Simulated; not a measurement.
# Ca3V2O8, a composed functional: a self-consistent calculation at fixed positions

Program: an electronic-structure code (development build), plane waves with its own PAW datasets. The cell matches entry 9014364 of the Crystallography Open Database, at 0.995 times its volume per atom.

## Input

Lengths are in Å, energies in eV and positions fractional. Keys for the starting density, mixing and convergence are left out.

```yaml
crystal:
  lattice:
    - [4.82732125, 2.71164533, 0.0]
    - [4.82732125, -2.71164533, 0.0]
    - [3.1991042, 0.0, -6.29244308]
  atoms:
    - { symbol: Ca, position: [0.0, 0.0, 0.0] }
    - { symbol: Ca, position: [0.7997, 0.7997, 0.5998] }
    - { symbol: Ca, position: [0.2003, 0.2003, 0.4002] }
    - { symbol: V, position: [0.5926, 0.5926, 0.218] }
    - { symbol: V, position: [0.4074, 0.4074, 0.782] }
    - { symbol: O, position: [0.734, 0.734, 0.293] }
    - { symbol: O, position: [0.266, 0.266, 0.707] }
    - { symbol: O, position: [0.674, 0.674, 0.958] }
    - { symbol: O, position: [0.326, 0.326, 0.042] }
    - { symbol: O, position: [0.7867, 0.2487, 0.6942] }
    - { symbol: O, position: [0.7513, 0.2133, 0.3058] }
    - { symbol: O, position: [0.2133, 0.7513, 0.3058] }
    - { symbol: O, position: [0.2487, 0.7867, 0.6942] }
kpoints:
  mp_grid: { grid: [4, 4, 3], shift: [0.0, 0.0, 0.0] }
magnetization:
  spin_polarized: false
scf:
  occupations: { method: fermi_dirac, width: 0.0213 }
  lower_state_search: "off"
hamiltonian:
  pseudopotentials: { kind: paw }
  xc: { exchange: { rpw86: 0.85, b88: 0.15 }, correlation: lda }
basis:
  ecutwfc: 420
```

## Result

- Free energy: -16138.8122 eV per cell, -1241.4471 eV per atom (its zero depends on the PAW datasets)
- Energy extrapolated to zero smearing: -16138.8122 eV per cell
- Valence electrons: 104
- k-points at the start of the run: 17
- Spin: not polarised

Electrons near each atom are the smooth valence density's integral over a sphere (radii in Å: Ca 1.40, V 1.40, O 0.95). The spheres may overlap, only waves up to 11 Å⁻¹ are summed, and the values aren't ionic charges.

| Atom | Electrons |
|---|---|
| Ca 1 | 8.44 |
| Ca 2 | 8.47 |
| Ca 3 | 8.47 |
| V 4 | 15.07 |
| V 5 | 15.07 |
| O 6 | 5.80 |
| O 7 | 5.80 |
| O 8 | 5.81 |
| O 9 | 5.81 |
| O 10 | 5.76 |
| O 11 | 5.76 |
| O 12 | 5.76 |
| O 13 | 5.76 |

Long-wave Fourier components of the smooth valence density, as its integral over the cell times exp(-iG·r), in electrons:

| h k l | d, Å | Re | Im |
|---|---|---|---|
| 0 0 1 | 6.292 | -0.53 | 0.00 |
| 1 1 1 | 4.673 | -10.6 | 0.00 |
| 0 1 0 | 4.588 | -8.69 | 0.00 |
| 1 0 0 | 4.588 | -8.69 | 0.00 |
| 1 1 0 | 4.303 | 7.77 | 0.00 |
| 0 1 1 | 4.225 | 5.72 | 0.00 |
| 1 0 1 | 4.225 | 5.72 | 0.00 |
| 1 1 2 | 3.369 | -11.9 | 0.00 |
| 0 1 -1 | 3.343 | -14.6 | 0.00 |
| 1 0 -1 | 3.343 | -14.6 | 0.00 |
| 0 0 2 | 3.146 | -20.5 | 0.00 |
| 1 1 -1 | 2.978 | 20.0 | 0.00 |
| 0 1 2 | 2.948 | 19.3 | 0.00 |
| 1 0 2 | 2.948 | 19.3 | 0.00 |

This state isn't known to be the ground state.
